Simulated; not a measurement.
# Sb4Ba2, PBE with spin-orbit coupling: a self-consistent calculation at fixed positions

Program: an electronic-structure code (development build), plane waves with its own PAW datasets. The cell is a crystal's, with a point defect. It was generated, and needn't be a real material.

## Input

Lengths are in Å, energies in eV and positions fractional. Keys for the starting density, mixing and convergence are left out.

```yaml
crystal:
  lattice:
    - [5.439095, 0.035332, -0.140465]
    - [0.029735, 4.311529, 0.073349]
    - [-2.235595, 0.14267, 9.386699]
  atoms:
    - { symbol: Sb, position: [0.40642, 0.238757, 0.275866] }
    - { symbol: Ba, position: [0.571238, 0.746932, 0.720708] }
    - { symbol: Sb, position: [0.862025, 0.239504, 0.030617] }
    - { symbol: Sb, position: [0.17045, 0.740417, 0.006665] }
    - { symbol: Sb, position: [0.038459, 0.246028, 0.606791] }
    - { symbol: Ba, position: [0.97072, 0.769031, 0.396422] }
kpoints:
  mp_grid: { grid: [4, 4, 2], shift: [0.0, 0.5, 0.5] }
magnetization:
  noncollinear: true
  spin_orbit: true
scf:
  occupations: { method: fermi_dirac }
hamiltonian:
  pseudopotentials: { kind: paw_fr }
  xc: pbe
basis:
  ecutwfc: 420
```

## Result

- Free energy: -37857.5707 eV per cell, -6309.5951 eV per atom (its zero depends on the PAW datasets)
- Energy extrapolated to zero smearing: -37857.4916 eV per cell
- Valence electrons: 80
- k-points at the start of the run: 16
- Spin: spinor wavefunctions, with every site's spin moment under 0.01 μB

Electrons near each atom are the smooth valence density's integral over a sphere (radii in Å: Sb 1.40, Ba 1.40). The spheres may overlap, only waves up to 11 Å⁻¹ are summed, and the values aren't ionic charges.

| Atom | Electrons |
|---|---|
| Sb 1 | 12.97 |
| Ba 2 | 7.36 |
| Sb 3 | 13.10 |
| Sb 4 | 13.06 |
| Sb 5 | 13.27 |
| Ba 6 | 7.51 |

Long-wave Fourier components of the smooth valence density, as the integral over the cell of the density times exp(-iG·r), in electrons:

| h k l | d, Å | Re | Im |
|---|---|---|---|
| 0 0 1 | 9.322 | 5.87 | -5.10 |
| 1 0 0 | 5.258 | 16.4 | -7.16 |
| 1 0 -1 | 5.185 | 7.19 | -5.69 |
| 0 0 2 | 4.661 | 9.98 | -9.43 |
| 0 1 0 | 4.309 | 1.71 | -11.6 |
| 1 0 1 | 4.146 | -3.06 | 6.90 |
| 1 0 -2 | 4.042 | 26.9 | 11.2 |
| 0 1 1 | 3.964 | -8.17 | 4.33 |
| 0 1 -1 | 3.862 | 6.53 | 6.63 |
| 1 1 0 | 3.368 | 6.09 | -2.09 |
| 1 1 -1 | 3.317 | 0.39 | 1.91 |
| 1 -1 -1 | 3.311 | -0.86 | -0.67 |
| 1 -1 0 | 3.299 | -5.34 | 3.28 |
| 0 1 2 | 3.220 | -11.6 | 4.92 |

This state isn't known to be the ground state.
